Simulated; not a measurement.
# Au2Cu, a composed functional: a self-consistent calculation at fixed positions

Program: an electronic-structure code (development build), plane waves with its own PAW datasets. The cell is a crystal's, with a point defect. It was generated, and needn't be a real material.

## Input

Lengths are in Å, energies in eV and positions fractional. Keys for the starting density, mixing and convergence are left out.

```yaml
crystal:
  lattice:
    - [3.402005, 0.124495, 0.067711]
    - [0.124495, 3.242601, 0.030136]
    - [0.088749, 0.039499, 4.278109]
  atoms:
    - { symbol: Au, position: [0.059421, 0.978009, 0.993616] }
    - { symbol: Cu, position: [0.447971, 0.465435, 0.474919] }
    - { symbol: Au, position: [0.983734, 0.017147, 0.519583] }
kpoints:
  mp_grid: { grid: [3, 4, 3], shift: [0, 0, 0] }
magnetization:
  spin_polarized: false
scf:
  occupations: { method: fermi_dirac }
hamiltonian:
  pseudopotentials: { kind: paw }
  xc:
    exchange: pbe
    correlation: pbe
    exx: { coeff: 0.352, omega: 0.253 }
basis:
  ecutwfc: 420
```

## Result

The hybrid ran on the mesh above. Its free energy and density were then corrected to a 5×6×4 mesh, by adding the change that a PBE run showed between the two meshes.

- Free energy: -32923.9415 eV per cell, -10974.6472 eV per atom (its zero depends on the PAW datasets)
- Valence electrons: 57
- k-points at the start of the run: 19
- Spin: not polarised

Electrons near each atom are the smooth valence density's integral over a sphere (radii in Å: Au 1.40, Cu 1.40). The spheres may overlap, only waves up to 11 Å⁻¹ are summed, and the values aren't ionic charges.

| Atom | Electrons |
|---|---|
| Au 1 | 18.78 |
| Cu 2 | 19.23 |
| Au 3 | 19.22 |

Long-wave Fourier components of the smooth valence density, as its integral over the cell times exp(-iG·r), in electrons:

| h k l | d, Å | Re | Im |
|---|---|---|---|
| 0 0 1 | 4.275 | -16.1 | -0.19 |
| 1 0 0 | 3.393 | 10.3 | -8.36 |
| 0 1 0 | 3.236 | 10.0 | -2.90 |
| 1 0 1 | 2.710 | 11.8 | 3.25 |
| 1 0 -1 | 2.608 | 12.9 | -4.03 |
| 0 1 1 | 2.600 | 12.8 | 9.13 |
| 0 1 -1 | 2.560 | 13.5 | 1.66 |
| 1 1 0 | 2.434 | 29.8 | 4.56 |
| 1 -1 0 | 2.259 | 28.3 | -1.04 |
| 1 1 1 | 2.153 | -9.33 | -8.34 |
| 0 0 2 | 2.138 | 27.1 | 2.47 |
| 1 1 -1 | 2.079 | -11.2 | -7.43 |
| 1 -1 1 | 2.010 | -11.8 | -6.87 |
| 1 -1 -1 | 1.985 | -12.0 | -5.42 |

This state isn't known to be the ground state.
